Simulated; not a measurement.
# Ca2Sb2Zr2, r2SCAN +U: a self-consistent calculation at fixed positions

Program: an electronic-structure code (development build), plane waves with its own PAW datasets. The cell is a known structure type with other elements put in, at an estimated volume. It was generated, and needn't be a real material.

## Input

Lengths are in Å, energies in eV and positions fractional. Keys for the starting density, mixing and convergence are left out.

```yaml
crystal:
  lattice:
    - [4.583274, 0.0, 0.0]
    - [-2.291637, 3.969233, 0.0]
    - [0.0, 0.0, 8.388082]
  atoms:
    - { symbol: Ca, position: [0.0, 0.0, 0.0] }
    - { symbol: Ca, position: [0.0, 0.0, 0.5] }
    - { symbol: Sb, position: [0.3333, 0.6667, 0.75] }
    - { symbol: Sb, position: [0.6666, 0.3333, 0.25] }
    - { symbol: Zr, position: [0.3333, 0.6667, 0.25] }
    - { symbol: Zr, position: [0.6666, 0.3333, 0.75] }
kpoints:
  mp_grid: { grid: [5, 5, 2], shift: [0.0, 0.0, 0.5] }
magnetization:
  spin_polarized: false
scf:
  occupations: { method: fermi_dirac }
  lower_state_search: "off"
hamiltonian:
  pseudopotentials: { kind: paw }
  xc: r2scan
  hubbard:
    projectors: all-electron-ortho-atomic
    sites: [{ species: Zr, l: d, u_eff: 7.72 }]
basis:
  ecutwfc: 500
```

## Result

- Free energy: -25015.4076 eV per cell, -4169.2346 eV per atom (its zero depends on the PAW datasets)
- Energy extrapolated to zero smearing: -25015.3218 eV per cell
- Valence electrons: 74
- k-points at the start of the run: 9
- Spin: not polarised

Electrons near each atom are the smooth valence density's integral over a sphere (radii in Å: Ca 1.40, Sb 1.40, Zr 1.40). The spheres may overlap, only waves up to 11 Å⁻¹ are summed, and the values aren't ionic charges.

| Atom | Electrons |
|---|---|
| Ca 1 | 8.51 |
| Ca 2 | 8.51 |
| Sb 3 | 13.55 |
| Sb 4 | 13.55 |
| Zr 5 | 10.24 |
| Zr 6 | 10.24 |

Eigenvalues of the Hubbard occupation matrices (for one spin):

- Zr 5 4d: 0.06 0.06 0.31 0.59 0.60
- Zr 6 4d: 0.06 0.06 0.31 0.59 0.60

Long-wave Fourier components of the smooth valence density, as its integral over the cell times exp(-iG·r), in electrons:

| h k l | d, Å | Re | Im |
|---|---|---|---|
| 0 0 2 | 4.194 | -24.7 | 0.00 |
| 0 1 0 | 3.969 | -4.83 | 0.00 |
| 1 0 0 | 3.969 | -4.85 | -0.01 |
| 1 -1 0 | 3.969 | -4.85 | -0.01 |
| 0 1 1 | 3.588 | -5.56 | 0.00 |
| 0 1 -1 | 3.588 | 5.56 | 0.00 |
| 1 0 1 | 3.588 | 5.56 | 0.00 |
| 1 0 -1 | 3.588 | -5.56 | 0.00 |
| 1 -1 1 | 3.588 | -5.56 | 0.00 |
| 1 -1 -1 | 3.588 | 5.56 | 0.00 |
| 0 1 2 | 2.883 | 25.0 | 0.00 |
| 0 1 -2 | 2.883 | 25.0 | 0.00 |
| 1 0 2 | 2.883 | 25.0 | 0.00 |
| 1 0 -2 | 2.883 | 25.0 | 0.00 |

A later search on this cell and these settings reached a lower state, so the state above isn't the ground state.
